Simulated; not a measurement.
# Hf4Si4Ag4, r2SCAN: a self-consistent calculation at fixed positions

Program: an electronic-structure code (development build), plane waves with its own PAW datasets. The cell is a known structure type with other elements put in, at an estimated volume, with no exact symmetry. It was generated, and needn't be a real material.

## Input

Lengths are in Å, energies in eV and positions fractional. Keys for the starting density, mixing and convergence are left out.

```yaml
crystal:
  lattice:
    - [7.14135224, -0.18213001, 0.0345974]
    - [-0.10845549, 3.99337636, -0.04884894]
    - [0.03767245, -0.08932159, 7.82899697]
  atoms:
    - { symbol: Hf, position: [0.995129, 0.281378, 0.67667] }
    - { symbol: Hf, position: [0.508655, 0.718808, 0.198353] }
    - { symbol: Hf, position: [0.539736, 0.270294, 0.83076] }
    - { symbol: Hf, position: [0.957621, 0.661981, 0.332378] }
    - { symbol: Si, position: [0.291128, 0.176135, 0.389575] }
    - { symbol: Si, position: [0.248251, 0.683494, 0.900906] }
    - { symbol: Si, position: [0.754496, 0.200647, 0.127218] }
    - { symbol: Si, position: [0.761335, 0.715416, 0.596967] }
    - { symbol: Ag, position: [0.155885, 0.208948, 0.060405] }
    - { symbol: Ag, position: [0.352566, 0.766206, 0.565861] }
    - { symbol: Ag, position: [0.649869, 0.219018, 0.429693] }
    - { symbol: Ag, position: [0.812158, 0.724255, 0.927654] }
kpoints:
  mp_grid: { grid: [3, 5, 3], shift: [0.5, 0.0, 0.5] }
magnetization:
  spin_polarized: false
scf:
  occupations: { method: gaussian, width: 0.0265 }
  lower_state_search: "off"
hamiltonian:
  pseudopotentials: { kind: paw }
  xc: r2scan
basis:
  ecutwfc: 500
```

## Result

- Free energy: -95905.2678 eV per cell, -7992.1057 eV per atom (its zero depends on the PAW datasets)
- Energy extrapolated to zero smearing: -95905.2661 eV per cell
- Valence electrons: 196
- k-points at the start of the run: 23
- Spin: not polarised

Electrons near each atom are the smooth valence density's integral over a sphere (radii in Å: Hf 1.40, Si 1.40, Ag 1.40). The spheres may overlap, only waves up to 11 Å⁻¹ are summed, and the values aren't ionic charges.

| Atom | Electrons |
|---|---|
| Hf 1 | 23.85 |
| Hf 2 | 23.91 |
| Hf 3 | 23.82 |
| Hf 4 | 23.90 |
| Si 5 | 3.54 |
| Si 6 | 3.44 |
| Si 7 | 3.64 |
| Si 8 | 3.72 |
| Ag 9 | 18.25 |
| Ag 10 | 18.33 |
| Ag 11 | 18.49 |
| Ag 12 | 18.35 |

Long-wave Fourier components of the smooth valence density, as its integral over the cell times exp(-iG·r), in electrons:

| h k l | d, Å | Re | Im |
|---|---|---|---|
| 0 0 1 | 7.827 | -3.37 | -1.07 |
| 1 0 0 | 7.134 | -4.93 | 16.1 |
| 1 0 1 | 5.295 | -5.63 | 3.89 |
| 1 0 -1 | 5.250 | -6.37 | -3.22 |
| 0 1 0 | 3.989 | -15.2 | -2.24 |
| 0 0 2 | 3.913 | -8.16 | 8.21 |
| 0 1 -1 | 3.588 | -37.7 | -6.00 |
| 2 0 0 | 3.567 | 41.6 | -2.15 |
| 1 -1 0 | 3.562 | -7.17 | -1.97 |
| 0 1 1 | 3.521 | 40.1 | -1.16 |
| 1 0 2 | 3.444 | -33.9 | -12.7 |
| 1 0 -2 | 3.419 | 38.0 | -2.02 |
| 1 1 0 | 3.406 | -10.5 | -12.9 |
| 1 -1 1 | 3.273 | 45.2 | -8.37 |

This state isn't known to be the ground state.
